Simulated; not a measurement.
# Hg2Cs4Se4, r2SCAN: a self-consistent calculation at fixed positions

Program: an electronic-structure code (development build), plane waves with its own PAW datasets. The cell matches entry 4349600 of the Crystallography Open Database, at 1.015 times its volume per atom.

## Input

Lengths are in Å, energies in eV and positions fractional. Keys for the starting density, mixing and convergence are left out.

```yaml
crystal:
  lattice:
    - [8.225601, 0.0, 0.0]
    - [0.0, 10.381569, 0.0]
    - [0.0, 0.0, 4.734627]
  atoms:
    - { symbol: Hg, position: [0.5, 0.5, 0.0] }
    - { symbol: Hg, position: [0.0, 0.0, 0.0] }
    - { symbol: Cs, position: [0.39222, 0.83311, 0.5] }
    - { symbol: Cs, position: [0.60778, 0.16689, 0.5] }
    - { symbol: Cs, position: [0.89222, 0.66689, 0.5] }
    - { symbol: Cs, position: [0.10778, 0.33311, 0.5] }
    - { symbol: Se, position: [0.23025, 0.59445, 0.0] }
    - { symbol: Se, position: [0.76975, 0.40555, 0.0] }
    - { symbol: Se, position: [0.73025, 0.90555, 0.0] }
    - { symbol: Se, position: [0.26975, 0.09445, 0.0] }
kpoints:
  mp_grid: { grid: [3, 2, 4], shift: [0.5, 0.5, 0.0] }
magnetization:
  spin_polarized: false
scf:
  occupations: { method: fermi_dirac, width: 0.0227 }
  lower_state_search: "off"
hamiltonian:
  pseudopotentials: { kind: paw }
  xc: r2scan
basis:
  ecutwfc: 500
```

## Result

- Free energy: -72322.3365 eV per cell, -7232.2337 eV per atom (its zero depends on the PAW datasets)
- Energy extrapolated to zero smearing: -72322.3365 eV per cell
- Valence electrons: 140
- k-points at the start of the run: 6
- Spin: not polarised

Electrons near each atom are the smooth valence density's integral over a sphere (radii in Å: Hg 1.40, Cs 1.40, Se 1.40). The spheres may overlap, only waves up to 11 Å⁻¹ are summed, and the values aren't ionic charges.

| Atom | Electrons |
|---|---|
| Hg 1 | 18.68 |
| Hg 2 | 18.68 |
| Cs 3 | 6.71 |
| Cs 4 | 6.71 |
| Cs 5 | 6.71 |
| Cs 6 | 6.71 |
| Se 7 | 15.06 |
| Se 8 | 15.06 |
| Se 9 | 15.06 |
| Se 10 | 15.06 |

Long-wave Fourier components of the smooth valence density, as its integral over the cell times exp(-iG·r), in electrons:

| h k l | d, Å | Re | Im |
|---|---|---|---|
| 1 1 0 | 6.447 | 18.9 | 0.00 |
| 1 -1 0 | 6.447 | 18.9 | 0.00 |
| 0 2 0 | 5.191 | 42.8 | 0.00 |
| 0 0 1 | 4.735 | 65.1 | 0.00 |
| 1 2 0 | 4.390 | -38.0 | 0.00 |
| 1 -2 0 | 4.390 | 38.0 | 0.00 |
| 2 0 0 | 4.113 | -16.1 | 0.00 |
| 2 1 0 | 3.824 | -8.36 | 0.00 |
| 2 -1 0 | 3.824 | 8.36 | 0.00 |
| 1 1 1 | 3.816 | 31.2 | 0.00 |
| 1 1 -1 | 3.816 | 31.2 | 0.00 |
| 1 -1 1 | 3.816 | 31.2 | 0.00 |
| 1 -1 -1 | 3.816 | 31.2 | 0.00 |
| 0 2 1 | 3.498 | 53.6 | 0.00 |

This state isn't known to be the ground state.
